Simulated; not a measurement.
# Cs2Y2Cd2Sb6, PBE: a self-consistent calculation at fixed positions

Program: an electronic-structure code (development build), plane waves with its own PAW datasets. The cell is a known structure type with other elements put in, then strained and with its atoms displaced. It was generated, and needn't be a real material.

## Input

Lengths are in Å, energies in eV and positions fractional. Keys for the starting density, mixing and convergence are left out.

```yaml
crystal:
  lattice:
    - [4.303402, -0.026579, -0.028147]
    - [2.201298, -8.04254, 0.03253]
    - [0.073471, 0.06519, -11.036108]
  atoms:
    - { symbol: Cs, position: [0.826255, 0.478876, 0.725271] }
    - { symbol: Cs, position: [0.186969, 0.515634, 0.278904] }
    - { symbol: "Y", position: [0.049692, 0.992019, 0.997894] }
    - { symbol: "Y", position: [0.964768, 0.981798, 0.497369] }
    - { symbol: Cd, position: [0.446234, 0.065863, 0.753605] }
    - { symbol: Cd, position: [0.416293, 0.968477, 0.254245] }
    - { symbol: Sb, position: [0.355641, 0.215238, 0.981915] }
    - { symbol: Sb, position: [0.632304, 0.750846, 0.435002] }
    - { symbol: Sb, position: [0.607629, 0.715446, 0.035396] }
    - { symbol: Sb, position: [0.29448, 0.257634, 0.559607] }
    - { symbol: Sb, position: [0.974487, 0.918431, 0.748743] }
    - { symbol: Sb, position: [0.870671, 0.170137, 0.246224] }
kpoints:
  mp_grid: { grid: [4, 3, 2], shift: [0.5, 0.0, 0.5] }
magnetization:
  spin_polarized: false
scf:
  occupations: { method: fermi_dirac }
  lower_state_search: "off"
hamiltonian:
  pseudopotentials: { kind: paw }
  xc: pbe
basis:
  ecutwfc: 420
```

## Result

- Free energy: -74453.2047 eV per cell, -6204.4337 eV per atom (its zero depends on the PAW datasets)
- Energy extrapolated to zero smearing: -74453.0383 eV per cell
- Valence electrons: 170
- k-points at the start of the run: 12
- Spin: not polarised

Electrons near each atom are the smooth valence density's integral over a sphere (radii in Å: Cs 1.40, Y 1.40, Cd 1.40, Sb 1.40). The spheres may overlap, only waves up to 11 Å⁻¹ are summed, and the values aren't ionic charges.

| Atom | Electrons |
|---|---|
| Cs 1 | 6.74 |
| Cs 2 | 6.75 |
| Y 3 | 9.17 |
| Y 4 | 9.01 |
| Cd 5 | 19.25 |
| Cd 6 | 18.95 |
| Sb 7 | 13.23 |
| Sb 8 | 13.28 |
| Sb 9 | 13.04 |
| Sb 10 | 13.20 |
| Sb 11 | 13.54 |
| Sb 12 | 13.23 |

Long-wave Fourier components of the smooth valence density, as its integral over the cell times exp(-iG·r), in electrons:

| h k l | d, Å | Re | Im |
|---|---|---|---|
| 0 0 1 | 11.035 | -0.87 | -2.02 |
| 0 1 0 | 8.028 | 57.9 | -7.77 |
| 0 1 -1 | 6.529 | -5.89 | -5.94 |
| 0 1 1 | 6.456 | 11.7 | 3.44 |
| 0 0 2 | 5.517 | -13.3 | -0.18 |
| 0 1 -2 | 4.572 | -12.3 | 4.59 |
| 0 1 2 | 4.522 | -31.7 | 11.3 |
| 1 1 0 | 4.169 | -31.6 | -13.8 |
| 1 0 0 | 4.143 | -18.4 | -8.55 |
| 0 2 0 | 4.014 | 6.22 | -10.7 |
| 1 1 1 | 3.913 | -15.8 | -12.0 |
| 1 0 1 | 3.899 | -1.19 | 2.47 |
| 1 1 -1 | 3.888 | 22.4 | 1.26 |
| 1 0 -1 | 3.859 | -10.7 | -7.91 |

This state isn't known to be the ground state.
